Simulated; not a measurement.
# Fe2O12Co2La4, PBE +U: a self-consistent calculation at fixed positions

Program: an electronic-structure code (development build), plane waves with its own PAW datasets. The cell is a known structure type with other elements put in, at an estimated volume. It was generated, and needn't be a real material.

## Input

Lengths are in Å, energies in eV and positions fractional. Keys for the starting density, mixing and convergence are left out.

```yaml
crystal:
  lattice:
    - [0.0, 7.85515341, 7.85515341]
    - [3.9275767, 0.0, 3.9275767]
    - [3.9275767, 3.9275767, 0.0]
  atoms:
    - { symbol: Fe, position: [0.0, 0.0, 0.0] }
    - { symbol: Fe, position: [0.5, 0.0, 0.0] }
    - { symbol: O, position: [0.375, 0.25, 0.25] }
    - { symbol: O, position: [0.875, 0.25, 0.25] }
    - { symbol: O, position: [0.125, 0.75, 0.25] }
    - { symbol: O, position: [0.625, 0.75, 0.25] }
    - { symbol: O, position: [0.125, 0.75, 0.75] }
    - { symbol: O, position: [0.625, 0.75, 0.75] }
    - { symbol: O, position: [0.375, 0.25, 0.75] }
    - { symbol: O, position: [0.875, 0.25, 0.75] }
    - { symbol: O, position: [0.125, 0.25, 0.75] }
    - { symbol: O, position: [0.625, 0.25, 0.75] }
    - { symbol: O, position: [0.375, 0.75, 0.25] }
    - { symbol: O, position: [0.875, 0.75, 0.25] }
    - { symbol: Co, position: [0.25, 0.5, 0.5] }
    - { symbol: Co, position: [0.75, 0.5, 0.5] }
    - { symbol: La, position: [0.125, 0.25, 0.25] }
    - { symbol: La, position: [0.625, 0.25, 0.25] }
    - { symbol: La, position: [0.375, 0.75, 0.75] }
    - { symbol: La, position: [0.875, 0.75, 0.75] }
kpoints:
  mp_grid: { grid: [2, 4, 4], shift: [0.0, 0.0, 0.0] }
magnetization:
  spin_polarized: true
scf:
  occupations: { method: fermi_dirac }
hamiltonian:
  pseudopotentials: { kind: paw }
  xc: pbe
  hubbard:
    projectors: all-electron-ortho-atomic
    sites: [{ species: Co, l: d, u_eff: 2.59 }]
basis:
  ecutwfc: 420
```

## Result

- Free energy: -51036.0032 eV per cell, -2551.8002 eV per atom (its zero depends on the PAW datasets)
- Energy extrapolated to zero smearing: -51035.9495 eV per cell
- Valence electrons: 182
- k-points at the start of the run: 20 (the crystal's symmetry wasn't imposed)
- Spin: collinear
- Total spin moment of the cell: about 9.6 μB

Electrons near each atom are the smooth valence density's integral over a sphere (radii in Å: Fe 1.40, O 0.95, Co 1.39, La 1.40). The spheres may overlap, only waves up to 11 Å⁻¹ are summed, and the values aren't ionic charges. The spin moments are the program's own, from other spheres that don't overlap.

| Atom | Electrons | Spin moment, μB |
|---|---|---|
| Fe 1 | 16.32 | 3.36 |
| Fe 2 | 16.32 | 3.36 |
| O 3 | 5.67 | 0.07 |
| O 4 | 5.67 | 0.07 |
| O 5 | 5.67 | 0.07 |
| O 6 | 5.67 | 0.07 |
| O 7 | 5.67 | 0.07 |
| O 8 | 5.67 | 0.07 |
| O 9 | 5.67 | 0.07 |
| O 10 | 5.67 | 0.07 |
| O 11 | 5.67 | 0.07 |
| O 12 | 5.67 | 0.07 |
| O 13 | 5.67 | 0.07 |
| O 14 | 5.67 | 0.07 |
| Co 15 | 17.45 | 0.64 |
| Co 16 | 17.45 | 0.64 |
| La 17 | 8.06 | 0.01 |
| La 18 | 8.06 | 0.01 |
| La 19 | 8.06 | 0.01 |
| La 20 | 8.06 | 0.01 |

Long-wave Fourier components of the smooth valence density, as its integral over the cell times exp(-iG·r), in electrons:

| h k l | d, Å | Re | Im |
|---|---|---|---|
| 2 0 0 | 4.535 | -2.42 | 0.00 |
| 2 1 1 | 4.535 | -2.42 | 0.00 |
| 0 0 1 | 4.535 | -2.42 | 0.00 |
| 0 1 0 | 4.535 | -2.42 | 0.00 |
| 2 0 1 | 3.928 | 50.7 | 0.00 |
| 2 1 0 | 3.928 | 50.7 | 0.00 |
| 0 1 1 | 3.928 | 50.7 | 0.00 |
| 4 1 1 | 2.777 | 42.2 | 0.00 |
| 2 0 -1 | 2.777 | 42.2 | 0.00 |
| 2 -1 0 | 2.777 | 42.2 | 0.00 |
| 0 1 -1 | 2.777 | 42.2 | 0.00 |
| 2 1 2 | 2.777 | 42.2 | 0.00 |
| 2 2 1 | 2.777 | 42.2 | 0.00 |
| 4 0 1 | 2.368 | -2.52 | 0.00 |

This state isn't known to be the ground state.
